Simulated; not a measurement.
# Ba2CuWO6, a composed functional: a self-consistent calculation at fixed positions

Program: an electronic-structure code (development build), plane waves with its own PAW datasets. The cell is strained, with displaced atoms. It was generated, and needn't be a real material.

## Input

Lengths are in Å, energies in eV and positions fractional. Keys for the starting density, mixing and convergence are left out.

```yaml
crystal:
  lattice:
    - [-0.024936, 5.52261, 0.071509]
    - [5.701145, -0.024936, 0.145835]
    - [2.724928, 2.693342, -4.25165]
  atoms:
    - { symbol: Ba, position: [0.727439, 0.291563, 0.478175] }
    - { symbol: Ba, position: [0.272806, 0.748115, 0.47596] }
    - { symbol: Cu, position: [0.988336, 0.98214, 0.975948] }
    - { symbol: W, position: [0.51204, 0.461211, 0.044165] }
    - { symbol: O, position: [0.188529, 0.237157, 0.063913] }
    - { symbol: O, position: [0.297589, 0.717353, 0.97035] }
    - { symbol: O, position: [0.782174, 0.748553, 0.983816] }
    - { symbol: O, position: [0.704654, 0.2187, 0.010412] }
    - { symbol: O, position: [0.257536, 0.233971, 0.434267] }
    - { symbol: O, position: [0.698314, 0.74456, 0.564835] }
kpoints:
  mp_grid: { grid: [4, 4, 4], shift: [0.5, 0.5, 0.5] }
magnetization:
  spin_polarized: false
scf:
  occupations: { method: gaussian, width: 0.1939 }
  lower_state_search: "off"
hamiltonian:
  pseudopotentials: { kind: paw }
  xc:
    exchange: { pbe: { weight: 1.0, kappa: 1.212, mu: 0.1232 } }
    correlation: { pbe: { weight: 1.0, beta: 0.0433 } }
basis:
  ecutwfc: 420
```

## Result

- Free energy: -31956.9251 eV per cell, -3195.6925 eV per atom (its zero depends on the PAW datasets)
- Energy extrapolated to zero smearing: -31956.8848 eV per cell
- Valence electrons: 89
- k-points at the start of the run: 32
- Spin: not polarised

Electrons near each atom are the smooth valence density's integral over a sphere (radii in Å: Ba 1.40, Cu 1.40, W 1.40, O 0.95). The spheres may overlap, only waves up to 11 Å⁻¹ are summed, and the values aren't ionic charges.

| Atom | Electrons |
|---|---|
| Ba 1 | 7.42 |
| Ba 2 | 7.40 |
| Cu 3 | 19.01 |
| W 4 | 13.81 |
| O 5 | 5.59 |
| O 6 | 5.66 |
| O 7 | 5.77 |
| O 8 | 5.80 |
| O 9 | 5.81 |
| O 10 | 5.58 |

Long-wave Fourier components of the smooth valence density, as its integral over the cell times exp(-iG·r), in electrons:

| h k l | d, Å | Re | Im |
|---|---|---|---|
| 0 1 0 | 4.884 | 5.64 | -0.25 |
| 1 0 0 | 4.719 | 2.78 | 1.99 |
| 0 1 1 | 4.658 | -0.60 | 4.15 |
| 1 0 1 | 4.609 | 4.73 | 6.70 |
| 0 0 1 | 4.355 | 25.2 | -2.80 |
| 1 -1 0 | 3.984 | 25.2 | -1.51 |
| 1 1 1 | 3.945 | 23.0 | 8.79 |
| 1 1 0 | 3.006 | 19.4 | 1.69 |
| 1 -1 1 | 2.965 | 17.7 | -0.91 |
| 1 -1 -1 | 2.914 | 19.8 | 0.05 |
| 0 2 1 | 2.848 | 17.1 | 3.75 |
| 1 1 2 | 2.848 | 17.9 | 7.69 |
| 2 0 1 | 2.760 | 17.3 | 3.86 |
| 0 1 -1 | 2.642 | 15.1 | -3.05 |

This state isn't known to be the ground state.
